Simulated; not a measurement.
# Ce4In2Zn10, r2SCAN: a self-consistent calculation at fixed positions

Program: an electronic-structure code (development build), plane waves with its own PAW datasets. The cell is a known structure type with other elements put in, at an estimated volume. It was generated, and needn't be a real material.

## Input

Lengths are in Å, energies in eV and positions fractional. Keys for the starting density, mixing and convergence are left out.

```yaml
crystal:
  lattice:
    - [4.457118, 0.0, 0.0]
    - [2.228559, -8.231128, 0.0]
    - [0.0, 0.0, -9.007837]
  atoms:
    - { symbol: Ce, position: [0.79454, 0.41092, 0.75] }
    - { symbol: Ce, position: [0.20546, 0.58908, 0.25] }
    - { symbol: Ce, position: [0.0, 0.0, 0.0] }
    - { symbol: Ce, position: [0.0, 0.0, 0.5] }
    - { symbol: In, position: [0.44396, 0.11208, 0.75] }
    - { symbol: In, position: [0.55604, 0.88792, 0.25] }
    - { symbol: Zn, position: [0.18546, 0.62908, 0.8919] }
    - { symbol: Zn, position: [0.81454, 0.37092, 0.3919] }
    - { symbol: Zn, position: [0.81454, 0.37092, 0.1081] }
    - { symbol: Zn, position: [0.18546, 0.62908, 0.6081] }
    - { symbol: Zn, position: [0.34409, 0.31182, 0.98378] }
    - { symbol: Zn, position: [0.65591, 0.68818, 0.48378] }
    - { symbol: Zn, position: [0.65591, 0.68818, 0.01622] }
    - { symbol: Zn, position: [0.34409, 0.31182, 0.51622] }
    - { symbol: Zn, position: [0.60342, 0.79316, 0.75] }
    - { symbol: Zn, position: [0.39658, 0.20684, 0.25] }
kpoints:
  mp_grid: { grid: [4, 3, 2], shift: [0.5, 0.5, 0.5] }
magnetization:
  spin_polarized: false
scf:
  occupations: { method: cold, width: 0.0131 }
  lower_state_search: standard
hamiltonian:
  pseudopotentials: { kind: paw }
  xc: r2scan
basis:
  ecutwfc: 500
```

## Result

- Free energy: -70844.5947 eV per cell, -4427.7872 eV per atom (its zero depends on the PAW datasets)
- Energy extrapolated to zero smearing: -70844.5947 eV per cell
- Valence electrons: 194
- k-points at the start of the run: 6
- Spin: not polarised

Electrons near each atom are the smooth valence density's integral over a sphere (radii in Å: Ce 1.40, In 1.40, Zn 1.40). The spheres may overlap, only waves up to 11 Å⁻¹ are summed, and the values aren't ionic charges.

| Atom | Electrons |
|---|---|
| Ce 1 | 9.34 |
| Ce 2 | 9.34 |
| Ce 3 | 9.20 |
| Ce 4 | 9.20 |
| In 5 | 11.71 |
| In 6 | 11.71 |
| Zn 7 | 11.41 |
| Zn 8 | 11.41 |
| Zn 9 | 11.41 |
| Zn 10 | 11.41 |
| Zn 11 | 11.45 |
| Zn 12 | 11.45 |
| Zn 13 | 11.45 |
| Zn 14 | 11.45 |
| Zn 15 | 11.30 |
| Zn 16 | 11.30 |

Long-wave Fourier components of the smooth valence density, as its integral over the cell times exp(-iG·r), in electrons:

| h k l | d, Å | Re | Im |
|---|---|---|---|
| 0 1 0 | 8.231 | -21.1 | 0.00 |
| 0 1 1 | 6.076 | -12.3 | 0.00 |
| 0 1 -1 | 6.076 | 12.3 | 0.00 |
| 0 0 2 | 4.504 | 7.78 | 0.00 |
| 1 0 0 | 4.302 | -22.3 | 0.00 |
| 1 1 0 | 4.302 | -22.3 | 0.00 |
| 0 2 0 | 4.116 | -23.9 | 0.00 |
| 0 1 2 | 3.951 | -15.0 | 0.00 |
| 0 1 -2 | 3.951 | -15.0 | 0.00 |
| 1 0 1 | 3.882 | 7.71 | 0.00 |
| 1 0 -1 | 3.882 | -7.71 | 0.00 |
| 1 1 1 | 3.882 | -7.71 | 0.00 |
| 1 1 -1 | 3.882 | 7.71 | 0.00 |
| 0 2 1 | 3.743 | 18.0 | 0.00 |

This state isn't known to be the ground state.
